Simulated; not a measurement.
# Ag4O4Ni2, PBE +U: a self-consistent calculation at fixed positions

Program: an electronic-structure code (development build), plane waves with its own PAW datasets. The cell matches entry 1528977 of the Crystallography Open Database, at 1.050 times its volume per atom.

## Input

Lengths are in Å, energies in eV and positions fractional. Keys for the starting density, mixing and convergence are left out.

```yaml
crystal:
  lattice:
    - [1.4811077, 0.85511879, 8.16102588]
    - [-1.4811077, 0.85511879, 8.16102588]
    - [0.0, -3.42047517, 16.32205176]
  atoms:
    - { symbol: Ag, position: [0.2137, 0.2137, 0.10685] }
    - { symbol: Ag, position: [0.2137, 0.2137, 0.60685] }
    - { symbol: Ag, position: [0.7863, 0.7863, 0.39315] }
    - { symbol: Ag, position: [0.7863, 0.7863, 0.89315] }
    - { symbol: O, position: [0.3762, 0.3762, 0.1881] }
    - { symbol: O, position: [0.3762, 0.3762, 0.6881] }
    - { symbol: O, position: [0.6238, 0.6238, 0.3119] }
    - { symbol: O, position: [0.6238, 0.6238, 0.8119] }
    - { symbol: Ni, position: [0.0, 0.0, 0.0] }
    - { symbol: Ni, position: [0.0, 0.0, 0.5] }
kpoints:
  mp_grid: { grid: [7, 7, 4], shift: [0.5, 0.5, 0.5] }
magnetization:
  spin_polarized: true
scf:
  occupations: { method: fermi_dirac, width: 0.0192 }
hamiltonian:
  pseudopotentials: { kind: paw }
  xc: pbe
  hubbard:
    projectors: all-electron-ortho-atomic
    sites: [{ species: Ni, l: d, u_eff: 5.76 }]
basis:
  ecutwfc: 420
```

## Result

- Free energy: -44301.4689 eV per cell, -4430.1469 eV per atom (its zero depends on the PAW datasets)
- Energy extrapolated to zero smearing: -44301.4664 eV per cell
- Valence electrons: 136
- k-points at the start of the run: 56
- Spin: collinear
- Total spin moment of the cell: about 2.4 μB

Electrons near each atom are the smooth valence density's integral over a sphere (radii in Å: Ag 1.40, O 0.95, Ni 1.38). The spheres may overlap, only waves up to 11 Å⁻¹ are summed, and the values aren't ionic charges. The spin moments are the program's own, from other spheres that don't overlap.

| Atom | Electrons | Spin moment, μB |
|---|---|---|
| Ag 1 | 17.98 | -0.01 |
| Ag 2 | 17.98 | -0.01 |
| Ag 3 | 17.98 | -0.01 |
| Ag 4 | 17.98 | -0.01 |
| O 5 | 5.59 | -0.16 |
| O 6 | 5.59 | -0.16 |
| O 7 | 5.59 | -0.16 |
| O 8 | 5.59 | -0.16 |
| Ni 9 | 18.02 | 1.42 |
| Ni 10 | 18.02 | 1.42 |

Long-wave Fourier components of the smooth valence density, as its integral over the cell times exp(-iG·r), in electrons:

| h k l | d, Å | Re | Im |
|---|---|---|---|
| 1 1 2 | 8.161 | 5.19 | 0.00 |
| 2 2 4 | 4.080 | 17.5 | 0.00 |
| 3 3 6 | 2.720 | 54.3 | 0.00 |
| 0 0 2 | 2.551 | 23.6 | 0.00 |
| 0 1 0 | 2.551 | 23.6 | 0.00 |
| 1 0 0 | 2.551 | 23.6 | 0.00 |
| 1 1 0 | 2.511 | -14.3 | 0.00 |
| 0 1 2 | 2.511 | -14.3 | 0.00 |
| 1 0 2 | 2.511 | -14.3 | 0.00 |
| 1 1 4 | 2.366 | 34.1 | 0.00 |
| 1 2 2 | 2.366 | 34.1 | 0.00 |
| 2 1 2 | 2.366 | 34.1 | 0.00 |
| 2 2 2 | 2.272 | 69.0 | 0.00 |
| 1 2 4 | 2.272 | 69.0 | 0.00 |

This state isn't known to be the ground state.
